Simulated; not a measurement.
# Ba2CoO6W, a composed functional: a self-consistent calculation at fixed positions

Program: an electronic-structure code (development build), plane waves with its own PAW datasets. The cell is strained, with displaced atoms. It was generated, and needn't be a real material.

## Input

Lengths are in Å, energies in eV and positions fractional. Keys for the starting density, mixing and convergence are left out.

```yaml
crystal:
  lattice:
    - [-0.017956, 4.023479, 3.979018]
    - [3.978238, -0.048725, 4.009787]
    - [3.896026, 3.972036, 0.033488]
  atoms:
    - { symbol: Ba, position: [0.2228, 0.209671, 0.284727] }
    - { symbol: Ba, position: [0.713354, 0.728294, 0.814812] }
    - { symbol: Co, position: [0.000542, 0.004852, 0.006265] }
    - { symbol: O, position: [0.756628, 0.242312, 0.242576] }
    - { symbol: O, position: [0.272635, 0.719691, 0.250772] }
    - { symbol: O, position: [0.241377, 0.757429, 0.770087] }
    - { symbol: O, position: [0.757448, 0.262823, 0.731893] }
    - { symbol: O, position: [0.246494, 0.250411, 0.740089] }
    - { symbol: O, position: [0.758905, 0.734661, 0.267342] }
    - { symbol: W, position: [0.547524, 0.467281, 0.486755] }
kpoints:
  mp_grid: { grid: [4, 4, 4], shift: [0.5, 0.0, 0.5] }
magnetization:
  spin_polarized: false
scf:
  occupations: { method: fermi_dirac, width: 0.0111 }
  lower_state_search: "off"
hamiltonian:
  pseudopotentials: { kind: paw }
  xc: { exchange: { b88: 0.35, slater: 0.65 }, correlation: pbesol }
basis:
  ecutwfc: 420
```

## Result

- Free energy: -30240.8743 eV per cell, -3024.0874 eV per atom (its zero depends on the PAW datasets)
- Energy extrapolated to zero smearing: -30240.8732 eV per cell
- Valence electrons: 87
- k-points at the start of the run: 32
- Spin: not polarised

Electrons near each atom are the smooth valence density's integral over a sphere (radii in Å: Ba 1.40, Co 1.39, O 0.95, W 1.40). The spheres may overlap, only waves up to 11 Å⁻¹ are summed, and the values aren't ionic charges.

| Atom | Electrons |
|---|---|
| Ba 1 | 7.48 |
| Ba 2 | 7.49 |
| Co 3 | 17.34 |
| O 4 | 5.77 |
| O 5 | 5.65 |
| O 6 | 5.61 |
| O 7 | 5.75 |
| O 8 | 5.64 |
| O 9 | 5.69 |
| W 10 | 13.34 |

Long-wave Fourier components of the smooth valence density, as its integral over the cell times exp(-iG·r), in electrons:

| h k l | d, Å | Re | Im |
|---|---|---|---|
| 0 1 0 | 4.660 | 3.91 | -2.34 |
| 1 0 0 | 4.612 | 5.04 | 2.69 |
| 1 1 1 | 4.585 | 5.01 | -1.13 |
| 0 0 1 | 4.533 | 5.03 | -1.73 |
| 1 0 1 | 4.021 | 22.8 | -1.73 |
| 1 1 0 | 3.977 | 23.6 | -6.03 |
| 0 1 1 | 3.945 | 22.7 | 4.62 |
| 1 -1 0 | 2.852 | 15.8 | -2.26 |
| 2 1 1 | 2.829 | 15.7 | -0.74 |
| 0 1 -1 | 2.826 | 15.7 | 3.61 |
| 1 2 1 | 2.824 | 15.7 | 2.10 |
| 1 1 2 | 2.781 | 15.6 | -2.27 |
| 1 0 -1 | 2.778 | 14.7 | -0.89 |
| 1 -1 1 | 2.438 | 6.76 | 2.10 |

This state isn't known to be the ground state.
